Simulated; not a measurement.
# Dy2Mn2O6, a composed functional: a self-consistent calculation at fixed positions

Program: an electronic-structure code (development build), plane waves with its own PAW datasets. The cell is a known structure type with other elements put in, at an estimated volume. It was generated, and needn't be a real material.

## Input

Lengths are in Å, energies in eV and positions fractional. Keys for the starting density, mixing and convergence are left out.

```yaml
crystal:
  lattice:
    - [2.75034321, 1.58791078, 4.40878724]
    - [-2.75034321, 1.58791078, 4.40878724]
    - [0.0, -3.17582157, 4.40878724]
  atoms:
    - { symbol: Dy, position: [0.25, 0.25, 0.25] }
    - { symbol: Dy, position: [0.75, 0.75, 0.75] }
    - { symbol: Mn, position: [0.0, 0.0, 0.0] }
    - { symbol: Mn, position: [0.5, 0.5, 0.5] }
    - { symbol: O, position: [0.6942, 0.8058, 0.25] }
    - { symbol: O, position: [0.25, 0.6942, 0.8058] }
    - { symbol: O, position: [0.8058, 0.25, 0.6942] }
    - { symbol: O, position: [0.3058, 0.1942, 0.75] }
    - { symbol: O, position: [0.75, 0.3058, 0.1942] }
    - { symbol: O, position: [0.1942, 0.75, 0.3058] }
kpoints:
  mp_grid: { grid: [4, 4, 4], shift: [0.0, 0.0, 0.0] }
magnetization:
  spin_polarized: false
scf:
  occupations: { method: gaussian, width: 0.1168 }
  lower_state_search: "off"
hamiltonian:
  pseudopotentials: { kind: paw }
  xc: { exchange: { pbe: 0.57, rpbe: 0.43 }, correlation: pbe }
basis:
  ecutwfc: 420
```

## Result

- Free energy: -32430.4713 eV per cell, -3243.0471 eV per atom (its zero depends on the PAW datasets)
- Energy extrapolated to zero smearing: -32430.2437 eV per cell
- Valence electrons: 106
- k-points at the start of the run: 13
- Spin: not polarised

Electrons near each atom are the smooth valence density's integral over a sphere (radii in Å: Dy 1.40, Mn 1.40, O 0.95). The spheres may overlap, only waves up to 11 Å⁻¹ are summed, and the values aren't ionic charges.

| Atom | Electrons |
|---|---|
| Dy 1 | 17.76 |
| Dy 2 | 17.76 |
| Mn 3 | 15.44 |
| Mn 4 | 15.44 |
| O 5 | 5.67 |
| O 6 | 5.67 |
| O 7 | 5.67 |
| O 8 | 5.67 |
| O 9 | 5.67 |
| O 10 | 5.67 |

Long-wave Fourier components of the smooth valence density, as the integral over the cell of the density times exp(-iG·r), in electrons:

| h k l | d, Å | Re | Im |
|---|---|---|---|
| 0 1 1 | 3.865 | 2.86 | 0.00 |
| 1 0 1 | 3.865 | 2.86 | 0.00 |
| 1 1 0 | 3.865 | 2.86 | 0.00 |
| 0 1 -1 | 2.750 | 33.8 | 0.00 |
| 1 0 -1 | 2.750 | 33.8 | 0.00 |
| 1 -1 0 | 2.750 | 33.8 | 0.00 |
| 1 1 2 | 2.716 | 35.5 | 0.00 |
| 1 2 1 | 2.716 | 35.5 | 0.00 |
| 2 1 1 | 2.716 | 35.5 | 0.00 |
| 0 1 2 | 2.333 | -9.77 | 0.00 |
| 0 2 1 | 2.333 | 9.77 | 0.00 |
| 1 0 2 | 2.333 | 9.77 | 0.00 |
| 1 2 0 | 2.333 | -9.77 | 0.00 |
| 2 0 1 | 2.333 | -9.77 | 0.00 |

This state isn't known to be the ground state. Spin polarisation was switched off, and a magnetic state may lie much lower.
